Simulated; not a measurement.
# As2Rh2La2, HSE06: a self-consistent calculation at fixed positions

Program: an electronic-structure code (development build), plane waves with its own PAW datasets. The cell matches entry 1532308 of the Crystallography Open Database, at 1.001 times its volume per atom.

## Input

Lengths are in Å, energies in eV and positions fractional. Keys for the starting density, mixing and convergence are left out.

```yaml
crystal:
  lattice:
    - [0.0, 4.188706, 0.0]
    - [4.188706, 0.0, 0.0]
    - [2.094353, 2.094353, -7.478046]
  atoms:
    - { symbol: As, position: [0.0, 0.0, 0.0] }
    - { symbol: As, position: [0.75, 0.25, 0.5] }
    - { symbol: Rh, position: [0.16511, 0.16511, 0.66978], spin: 1.0 }
    - { symbol: Rh, position: [0.91511, 0.41511, 0.16978], spin: -1.0 }
    - { symbol: La, position: [0.5808, 0.5808, 0.8384] }
    - { symbol: La, position: [0.3308, 0.8308, 0.3384] }
kpoints:
  mp_grid: { grid: [3, 3, 1], shift: [0, 0, 0] }
magnetization:
  spin_polarized: true
scf:
  occupations: { method: fermi_dirac }
hamiltonian:
  pseudopotentials: { kind: paw }
  xc: hse06
basis:
  ecutwfc: 420
```

## Result

The hybrid ran on the mesh above. Its free energy and density were then corrected to a 5×5×3 mesh, by adding the change that a PBE run showed between the two meshes.

- Free energy: -35041.1963 eV per cell, -5840.1994 eV per atom (its zero depends on the PAW datasets)
- Valence electrons: 86
- k-points at the start of the run: 5
- Spin: collinear
- Total spin moment of the cell: about 0.2 μB

Electrons near each atom are the smooth valence density's integral over a sphere (radii in Å: As 1.40, Rh 1.40, La 1.40). The spheres may overlap, only waves up to 11 Å⁻¹ are summed, and the values aren't ionic charges. The spin moments are the program's own, from other spheres that don't overlap.

| Atom | Electrons | Spin moment, μB |
|---|---|---|
| As 1 | 14.40 | 0.01 |
| As 2 | 14.40 | 0.01 |
| Rh 3 | 16.51 | 0.03 |
| Rh 4 | 16.51 | 0.03 |
| La 5 | 8.15 | 0.01 |
| La 6 | 8.15 | 0.01 |

Long-wave Fourier components of the smooth valence density, as its integral over the cell times exp(-iG·r), in electrons:

| h k l | d, Å | Re | Im |
|---|---|---|---|
| 0 1 0 | 4.034 | 4.92 | -21.7 |
| 0 1 1 | 4.034 | 4.92 | 21.7 |
| 1 0 0 | 4.034 | 21.7 | 4.92 |
| 1 0 1 | 4.034 | 21.7 | -4.92 |
| 0 0 2 | 3.739 | 4.59 | -11.5 |
| 0 1 2 | 3.207 | -5.16 | -2.96 |
| 0 1 -1 | 3.207 | -5.16 | 2.97 |
| 1 0 2 | 3.207 | 2.96 | -5.16 |
| 1 0 -1 | 3.207 | 2.97 | 5.16 |
| 1 1 0 | 2.754 | 12.8 | -23.2 |
| 1 1 2 | 2.754 | 12.8 | 23.2 |
| 1 -1 1 | 2.754 | 12.8 | 23.2 |
| 1 -1 -1 | 2.754 | 12.8 | -23.2 |
| 0 1 3 | 2.434 | 23.9 | 5.50 |

This state isn't known to be the ground state.
